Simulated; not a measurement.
# Ga2Sc2S8Na, PBE: a self-consistent calculation at fixed positions

Program: an electronic-structure code (development build), plane waves with its own PAW datasets. The cell is a crystal's, with a point defect. It was generated, and needn't be a real material.

## Input

Lengths are in Å, energies in eV and positions fractional. Keys for the starting density, mixing and convergence are left out.

```yaml
crystal:
  lattice:
    - [3.834378, 6.666461, -0.032407]
    - [-3.867943, 6.68584, -0.014565]
    - [-0.01429, -0.021721, 6.165717]
  atoms:
    - { symbol: Ga, position: [0.645051, 0.66947, 0.402992] }
    - { symbol: Ga, position: [0.320346, 0.336158, 0.5999] }
    - { symbol: Sc, position: [0.504902, 0.505928, 0.992795] }
    - { symbol: Sc, position: [0.480503, 0.011889, 0.995188] }
    - { symbol: S, position: [0.674989, 0.673474, 0.766739] }
    - { symbol: S, position: [0.323535, 0.310794, 0.224384] }
    - { symbol: S, position: [0.373868, 0.802294, 0.24563] }
    - { symbol: S, position: [0.81913, 0.354628, 0.2474] }
    - { symbol: S, position: [0.825188, 0.822174, 0.220924] }
    - { symbol: S, position: [0.188379, 0.162427, 0.73245] }
    - { symbol: S, position: [0.18146, 0.635341, 0.771446] }
    - { symbol: S, position: [0.649832, 0.174484, 0.723313] }
    - { symbol: Na, position: [0.013348, 0.976822, 0.510324] }
kpoints:
  mp_grid: { grid: [3, 3, 3], shift: [0.0, 0.5, 0.0] }
magnetization:
  spin_polarized: false
scf:
  occupations: { method: gaussian, width: 0.0965 }
hamiltonian:
  pseudopotentials: { kind: paw }
  xc: pbe
total_charge: -2
basis:
  ecutwfc: 420
```

## Result

- Free energy: -20543.3800 eV per cell, -1580.2600 eV per atom (its zero depends on the PAW datasets)
- Energy extrapolated to zero smearing: -20543.3531 eV per cell
- Valence electrons: 107
- k-points at the start of the run: 14
- Spin: not polarised

Electrons near each atom are the smooth valence density's integral over a sphere (radii in Å: Ga 1.40, Sc 1.40, S 1.32, Na 1.40). The spheres may overlap, only waves up to 11 Å⁻¹ are summed, and the values aren't ionic charges.

| Atom | Electrons |
|---|---|
| Ga 1 | 12.56 |
| Ga 2 | 12.43 |
| Sc 3 | 9.54 |
| Sc 4 | 9.61 |
| S 5 | 5.38 |
| S 6 | 5.37 |
| S 7 | 5.63 |
| S 8 | 5.31 |
| S 9 | 5.23 |
| S 10 | 5.43 |
| S 11 | 5.37 |
| S 12 | 5.37 |
| Na 13 | 8.31 |

Long-wave Fourier components of the smooth valence density, as its integral over the cell times exp(-iG·r), in electrons:

| h k l | d, Å | Re | Im |
|---|---|---|---|
| 0 1 0 | 6.686 | -5.60 | 1.10 |
| 1 1 0 | 6.676 | -6.55 | -1.84 |
| 1 0 0 | 6.657 | -25.5 | -2.54 |
| 0 0 1 | 6.166 | -6.75 | 1.44 |
| 1 1 -1 | 4.545 | 12.4 | 0.68 |
| 1 0 -1 | 4.541 | -26.6 | -0.48 |
| 0 1 1 | 4.534 | 11.6 | 0.76 |
| 0 1 -1 | 4.532 | -11.5 | -0.14 |
| 1 1 1 | 4.514 | -12.9 | -0.05 |
| 1 0 1 | 4.507 | -2.29 | 1.65 |
| 1 2 0 | 3.862 | 12.2 | 4.48 |
| 1 -1 0 | 3.851 | 27.6 | -0.23 |
| 2 1 0 | 3.845 | 27.0 | 7.34 |
| 0 2 0 | 3.343 | -2.37 | -0.72 |

This state isn't known to be the ground state.
